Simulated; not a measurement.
# Hg6Sc2, a composed functional: a self-consistent calculation at fixed positions

Program: an electronic-structure code (development build), plane waves with its own PAW datasets. The cell matches entry 1522353 of the Crystallography Open Database, at 1.016 times its volume per atom.

## Input

Lengths are in Å, energies in eV and positions fractional. Keys for the starting density, mixing and convergence are left out.

```yaml
crystal:
  lattice:
    - [6.403404, 0.0, 0.0]
    - [-3.201702, 5.545514, 0.0]
    - [0.0, 0.0, 4.787723]
  atoms:
    - { symbol: Hg, position: [0.833, 0.666, 0.25] }
    - { symbol: Hg, position: [0.167, 0.833, 0.75] }
    - { symbol: Hg, position: [0.334, 0.167, 0.25] }
    - { symbol: Hg, position: [0.167, 0.334, 0.75] }
    - { symbol: Hg, position: [0.833, 0.167, 0.25] }
    - { symbol: Hg, position: [0.666, 0.833, 0.75] }
    - { symbol: Sc, position: [0.3333, 0.6667, 0.25] }
    - { symbol: Sc, position: [0.6666, 0.3333, 0.75] }
kpoints:
  mp_grid: { grid: [3, 3, 4], shift: [0.0, 0.0, 0.0] }
magnetization:
  spin_polarized: false
scf:
  occupations: { method: methfessel_paxton, width: 0.0163 }
  lower_state_search: "off"
hamiltonian:
  pseudopotentials: { kind: paw }
  xc: { exchange: { rpw86: 0.75, slater: 0.25 }, correlation: pbe }
basis:
  ecutwfc: 420
```

## Result

- Free energy: -86936.7688 eV per cell, -10867.0961 eV per atom (its zero depends on the PAW datasets)
- Energy extrapolated to zero smearing: -86936.7687 eV per cell
- Valence electrons: 142
- k-points at the start of the run: 12
- Spin: not polarised

Electrons near each atom are the smooth valence density's integral over a sphere (radii in Å: Hg 1.40, Sc 1.40). The spheres may overlap, only waves up to 11 Å⁻¹ are summed, and the values aren't ionic charges.

| Atom | Electrons |
|---|---|
| Hg 1 | 18.64 |
| Hg 2 | 18.64 |
| Hg 3 | 18.64 |
| Hg 4 | 18.64 |
| Hg 5 | 18.64 |
| Hg 6 | 18.64 |
| Sc 7 | 9.43 |
| Sc 8 | 9.43 |

Long-wave Fourier components of the smooth valence density, as its integral over the cell times exp(-iG·r), in electrons:

| h k l | d, Å | Re | Im |
|---|---|---|---|
| 0 1 0 | 5.545 | 7.92 | 0.00 |
| 1 0 0 | 5.545 | 7.91 | 0.00 |
| 1 -1 0 | 5.545 | 7.91 | 0.00 |
| 0 1 1 | 3.624 | -12.4 | 0.00 |
| 0 1 -1 | 3.624 | 12.4 | 0.00 |
| 1 0 1 | 3.624 | 12.4 | 0.00 |
| 1 0 -1 | 3.624 | -12.4 | 0.00 |
| 1 -1 1 | 3.624 | -12.4 | 0.00 |
| 1 -1 -1 | 3.624 | 12.4 | 0.00 |
| 1 1 0 | 3.202 | -13.2 | 0.00 |
| 1 -2 0 | 3.202 | -13.2 | 0.00 |
| 2 -1 0 | 3.202 | -13.2 | 0.01 |
| 0 2 0 | 2.773 | -40.7 | 0.00 |
| 2 0 0 | 2.773 | -40.7 | 0.00 |

This state isn't known to be the ground state.
